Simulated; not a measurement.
# V2Ti4O8, PBE +U: a self-consistent calculation at fixed positions

Program: an electronic-structure code (development build), plane waves with its own PAW datasets. The cell is a known structure type with other elements put in, at an estimated volume. It was generated, and needn't be a real material.

## Input

Lengths are in Å, energies in eV and positions fractional. Keys for the starting density, mixing and convergence are left out.

```yaml
crystal:
  lattice:
    - [0.0, 5.77958415, 0.0]
    - [5.77958415, 0.0, 0.0]
    - [2.88979258, 2.88979258, -4.66447424]
  atoms:
    - { symbol: V, position: [0.0, 0.0, 0.0] }
    - { symbol: V, position: [0.75, 0.25, 0.5] }
    - { symbol: Ti, position: [0.875, 0.625, 0.75] }
    - { symbol: Ti, position: [0.375, 0.625, 0.25] }
    - { symbol: Ti, position: [0.375, 0.625, 0.75] }
    - { symbol: Ti, position: [0.375, 0.125, 0.25] }
    - { symbol: O, position: [0.613, 0.386, 0.228] }
    - { symbol: O, position: [0.136, 0.409, 0.728] }
    - { symbol: O, position: [0.159, 0.386, 0.228] }
    - { symbol: O, position: [0.136, 0.863, 0.728] }
    - { symbol: O, position: [0.137, 0.864, 0.272] }
    - { symbol: O, position: [0.614, 0.387, 0.772] }
    - { symbol: O, position: [0.591, 0.864, 0.272] }
    - { symbol: O, position: [0.614, 0.841, 0.772] }
kpoints:
  mp_grid: { grid: [4, 4, 4], shift: [0.0, 0.0, 0.5] }
magnetization:
  spin_polarized: true
scf:
  occupations: { method: fermi_dirac }
hamiltonian:
  pseudopotentials: { kind: paw }
  xc: pbe
  hubbard:
    projectors: all-electron-ortho-atomic
    sites:
      - { species: Ti, l: d, u_eff: 4.18 }
      - { species: V, l: d, u_eff: 4.49 }
basis:
  ecutwfc: 420
```

## Result

- Free energy: -20360.0196 eV per cell, -1454.2871 eV per atom (its zero depends on the PAW datasets)
- Energy extrapolated to zero smearing: -20360.0196 eV per cell
- Valence electrons: 122
- k-points at the start of the run: 32 (the crystal's symmetry wasn't imposed)
- Spin: collinear
- Total spin moment of the cell: about 0.0 μB

Electrons near each atom are the smooth valence density's integral over a sphere (radii in Å: V 1.40, Ti 1.40, O 0.95). The spheres may overlap, only waves up to 11 Å⁻¹ are summed, and the values aren't ionic charges. The spin moments are the program's own, from other spheres that don't overlap.

| Atom | Electrons | Spin moment, μB |
|---|---|---|
| V 1 | 12.36 | -2.13 |
| V 2 | 12.36 | 2.13 |
| Ti 3 | 11.75 | -0.66 |
| Ti 4 | 11.74 | -0.66 |
| Ti 5 | 11.73 | 0.66 |
| Ti 6 | 11.75 | 0.66 |
| O 7 | 5.85 | 0.00 |
| O 8 | 5.84 | 0.00 |
| O 9 | 5.85 | 0.00 |
| O 10 | 5.85 | 0.00 |
| O 11 | 5.84 | 0.01 |
| O 12 | 5.84 | -0.01 |
| O 13 | 5.85 | 0.01 |
| O 14 | 5.85 | -0.01 |

Long-wave Fourier components of the smooth valence density, as its integral over the cell times exp(-iG·r), in electrons:

| h k l | d, Å | Re | Im |
|---|---|---|---|
| 0 1 1 | 4.913 | -6.11 | -6.14 |
| 1 0 1 | 4.913 | -6.14 | 6.11 |
| 0 1 0 | 4.913 | -6.21 | 6.17 |
| 1 0 0 | 4.913 | -6.17 | -6.21 |
| 1 -1 0 | 4.087 | 0.00 | -0.09 |
| 1 1 2 | 3.074 | 17.7 | -0.07 |
| 1 -1 1 | 3.074 | 17.7 | 0.01 |
| 1 -1 -1 | 3.074 | 17.7 | 0.00 |
| 1 1 0 | 3.074 | 17.7 | -0.09 |
| 0 2 1 | 2.890 | 17.0 | -0.07 |
| 2 0 1 | 2.890 | 17.0 | -0.07 |
| 0 1 2 | 2.738 | 16.6 | -16.7 |
| 1 0 2 | 2.738 | 16.7 | 16.6 |
| 0 1 -1 | 2.738 | 16.7 | 16.6 |

A later search on this cell and these settings reached a state 1.4 meV per atom lower, so the state above isn't the ground state.
